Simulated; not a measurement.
# Nb2In3, r2SCAN +U with spin-orbit coupling: a self-consistent calculation at fixed positions

Program: an electronic-structure code (development build), plane waves with its own PAW datasets. The cell is a crystal's, with a point defect. It was generated, and needn't be a real material.

## Input

Lengths are in Å, energies in eV and positions fractional. Keys for the starting density, mixing and convergence are left out.

```yaml
crystal:
  lattice:
    - [3.538131, -0.042159, 0.017968]
    - [-1.805576, 3.179419, 0.042364]
    - [0.065461, 0.216013, 12.760742]
  atoms:
    - { symbol: Nb, position: [0.003784, 0.009645, 0.253323], spin: 1, spin_axis: [0.00513, 0.01693, 0.99984] }
    - { symbol: Nb, position: [0.014408, 0.00792, 0.745972], spin: 1, spin_axis: [0.00513, 0.01693, 0.99984] }
    - { symbol: In, position: [0.314963, 0.679746, 0.381597] }
    - { symbol: In, position: [0.309616, 0.639546, 0.113521] }
    - { symbol: In, position: [0.695285, 0.343317, 0.616826] }
kpoints:
  mp_grid: { grid: [6, 6, 2], shift: [0.0, 0.5, 0.0] }
magnetization:
  noncollinear: true
  spin_orbit: true
scf:
  occupations: { method: fermi_dirac, width: 0.0182 }
hamiltonian:
  pseudopotentials: { kind: paw_fr }
  xc: r2scan
  hubbard:
    projectors: all-electron-ortho-atomic
    sites: [{ species: Nb, l: d, u_eff: 3.67 }]
basis:
  ecutwfc: 500
```

## Result

- Free energy: -25910.6080 eV per cell, -5182.1216 eV per atom (its zero depends on the PAW datasets)
- Energy extrapolated to zero smearing: -25910.6069 eV per cell
- Valence electrons: 65
- k-points at the start of the run: 72
- Spin: spinor wavefunctions
- Total spin moment of the cell: about (0.0, 0.1, 7.0) μB

Electrons near each atom are the smooth valence density's integral over a sphere (radii in Å: Nb 1.40, In 1.40). The spheres may overlap, only waves up to 11 Å⁻¹ are summed, and the values aren't ionic charges. The spin moments are the program's own, under a smooth weight round each atom that overlaps its neighbours', so an atom can show some of a neighbour's spin and they needn't add up to the total.

| Atom | Electrons | Spin moment (x, y, z), μB |
|---|---|---|
| Nb 1 | 11.60 | 0.01, 0.03, 1.88 |
| Nb 2 | 11.35 | 0.01, 0.04, 2.12 |
| In 3 | 11.65 | 0.00, 0.00, 0.15 |
| In 4 | 11.55 | 0.00, 0.00, 0.06 |
| In 5 | 11.63 | 0.00, 0.00, 0.14 |

Eigenvalues of the Hubbard occupation matrices (spin and orbital together):

- Nb 1 4d: 0.10 0.12 0.13 0.18 0.20 0.68 0.69 0.82 0.83 0.84
- Nb 2 4d: 0.04 0.04 0.06 0.08 0.09 0.69 0.75 0.77 0.90 0.91

Long-wave Fourier components of the smooth valence density, as its integral over the cell times exp(-iG·r), in electrons:

| h k l | d, Å | Re | Im |
|---|---|---|---|
| 0 0 1 | 12.755 | -9.63 | -8.31 |
| 0 0 2 | 6.378 | -18.4 | -11.3 |
| 0 0 3 | 4.252 | 7.80 | -7.92 |
| 0 0 4 | 3.189 | -8.81 | -2.27 |
| 0 1 0 | 3.156 | 1.71 | 5.75 |
| 1 -1 0 | 3.118 | 0.73 | 6.36 |
| 0 1 1 | 3.088 | 14.4 | 6.68 |
| 1 0 0 | 3.055 | 5.57 | -7.71 |
| 0 1 -1 | 3.040 | -11.2 | 1.49 |
| 1 -1 -1 | 3.033 | -8.93 | 2.62 |
| 1 -1 1 | 3.023 | 16.8 | 8.03 |
| 1 0 1 | 2.988 | -11.9 | -3.35 |
| 1 0 -1 | 2.954 | 15.0 | -7.37 |
| 0 1 2 | 2.867 | -21.2 | 6.75 |

This state isn't known to be the ground state.
